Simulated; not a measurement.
# Ir4Na4, a composed functional: a self-consistent calculation at fixed positions

Program: an electronic-structure code (development build), plane waves with its own PAW datasets. The cell is a known structure type with other elements put in, at an estimated volume. It was generated, and needn't be a real material.

## Input

Lengths are in Å, energies in eV and positions fractional. Keys for the starting density, mixing and convergence are left out.

```yaml
crystal:
  lattice:
    - [6.243766, 0.0, 0.0]
    - [0.0, 5.781742, 0.0]
    - [0.0, 0.0, 3.683295]
  atoms:
    - { symbol: Ir, position: [0.19, 0.005, 0.25] }
    - { symbol: Ir, position: [0.81, 0.995, 0.75] }
    - { symbol: Ir, position: [0.69, 0.495, 0.75] }
    - { symbol: Ir, position: [0.31, 0.505, 0.25] }
    - { symbol: Na, position: [0.583, 0.188, 0.25] }
    - { symbol: Na, position: [0.417, 0.812, 0.75] }
    - { symbol: Na, position: [0.083, 0.312, 0.75] }
    - { symbol: Na, position: [0.917, 0.688, 0.25] }
kpoints:
  mp_grid: { grid: [2, 2, 4], shift: [0, 0, 0] }
magnetization:
  spin_polarized: false
scf:
  occupations: { method: fermi_dirac }
hamiltonian:
  pseudopotentials: { kind: paw }
  xc: { exchange: pbe, correlation: pbe, exx: { coeff: 0.296 } }
basis:
  ecutwfc: 420
```

## Result

The hybrid ran on the mesh above. Its free energy and density were then corrected to a 3×3×5 mesh, by adding the change that a PBE run showed between the two meshes.

- Free energy: -53669.5452 eV per cell, -6708.6932 eV per atom (its zero depends on the PAW datasets)
- Valence electrons: 104
- k-points at the start of the run: 12
- Spin: not polarised

Electrons near each atom are the smooth valence density's integral over a sphere (radii in Å: Ir 1.40, Na 1.40). The spheres may overlap, only waves up to 11 Å⁻¹ are summed, and the values aren't ionic charges.

| Atom | Electrons |
|---|---|
| Ir 1 | 15.79 |
| Ir 2 | 15.79 |
| Ir 3 | 15.79 |
| Ir 4 | 15.79 |
| Na 5 | 8.95 |
| Na 6 | 8.95 |
| Na 7 | 8.95 |
| Na 8 | 8.95 |

Long-wave Fourier components of the smooth valence density, as its integral over the cell times exp(-iG·r), in electrons:

| h k l | d, Å | Re | Im |
|---|---|---|---|
| 1 1 0 | 4.242 | 9.15 | 0.00 |
| 1 -1 0 | 4.242 | 9.15 | 0.00 |
| 1 0 1 | 3.172 | -25.5 | 0.00 |
| 1 0 -1 | 3.172 | 25.5 | 0.00 |
| 2 0 0 | 3.122 | -16.7 | 0.00 |
| 0 2 0 | 2.891 | 19.5 | 0.00 |
| 1 1 1 | 2.781 | 20.2 | 0.00 |
| 1 1 -1 | 2.781 | -20.2 | 0.00 |
| 1 -1 1 | 2.781 | -20.2 | 0.00 |
| 1 -1 -1 | 2.781 | 20.2 | 0.00 |
| 2 1 0 | 2.747 | -21.2 | 0.00 |
| 2 -1 0 | 2.747 | 21.2 | 0.00 |
| 1 2 0 | 2.623 | 6.77 | 0.00 |
| 1 -2 0 | 2.623 | -6.77 | 0.00 |

This state isn't known to be the ground state.
